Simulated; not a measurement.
# I2LaBe2, PBE with spin-orbit coupling: a self-consistent calculation at fixed positions

Program: an electronic-structure code (development build), plane waves with its own PAW datasets. The cell is a known structure type with other elements put in, at an estimated volume. It was generated, and needn't be a real material.

## Input

Lengths are in Å, energies in eV and positions fractional. Keys for the starting density, mixing and convergence are left out.

```yaml
crystal:
  lattice:
    - [0.0, 4.884514, 0.0]
    - [4.884514, 0.0, 0.0]
    - [2.442257, 2.442257, -5.578704]
  atoms:
    - { symbol: I, position: [0.375, 0.375, 0.25] }
    - { symbol: I, position: [0.625, 0.625, 0.75] }
    - { symbol: La, position: [0.0, 0.0, 0.0] }
    - { symbol: Be, position: [0.75, 0.25, 0.5] }
    - { symbol: Be, position: [0.25, 0.75, 0.5] }
kpoints:
  mp_grid: { grid: [4, 4, 3], shift: [0.5, 0.5, 0.0] }
magnetization:
  noncollinear: true
  spin_orbit: true
scf:
  occupations: { method: fermi_dirac }
hamiltonian:
  pseudopotentials: { kind: paw_fr }
  xc: pbe
basis:
  ecutwfc: 420
```

## Result

- Free energy: -21468.5776 eV per cell, -4293.7155 eV per atom (its zero depends on the PAW datasets)
- Energy extrapolated to zero smearing: -21468.4990 eV per cell
- Valence electrons: 49
- k-points at the start of the run: 16
- Spin: spinor wavefunctions, with every site's spin moment under 0.01 μB

Electrons near each atom are the smooth valence density's integral over a sphere (radii in Å: I 1.40, La 1.40, Be 1.31). The spheres may overlap, only waves up to 11 Å⁻¹ are summed, and the values aren't ionic charges.

| Atom | Electrons |
|---|---|
| I 1 | 15.10 |
| I 2 | 15.10 |
| La 3 | 8.12 |
| Be 4 | 1.38 |
| Be 5 | 1.38 |

Long-wave Fourier components of the smooth valence density, as its integral over the cell times exp(-iG·r), in electrons:

| h k l | d, Å | Re | Im |
|---|---|---|---|
| 0 0 1 | 5.579 | 5.02 | 0.00 |
| 0 1 0 | 4.474 | -11.9 | 0.00 |
| 0 1 1 | 4.474 | -11.9 | 0.00 |
| 1 0 0 | 4.474 | -11.9 | 0.00 |
| 1 0 1 | 4.474 | -11.9 | 0.00 |
| 1 1 1 | 3.454 | 25.9 | 0.00 |
| 1 -1 0 | 3.454 | 25.9 | 0.00 |
| 0 1 2 | 2.959 | 17.9 | 0.00 |
| 0 1 -1 | 2.959 | 17.9 | 0.00 |
| 1 0 2 | 2.959 | 17.9 | 0.00 |
| 1 0 -1 | 2.959 | 17.9 | 0.00 |
| 1 1 0 | 2.937 | 4.64 | 0.00 |
| 1 1 2 | 2.937 | 4.66 | 0.00 |
| 1 -1 1 | 2.937 | 4.65 | 0.00 |

This state isn't known to be the ground state.
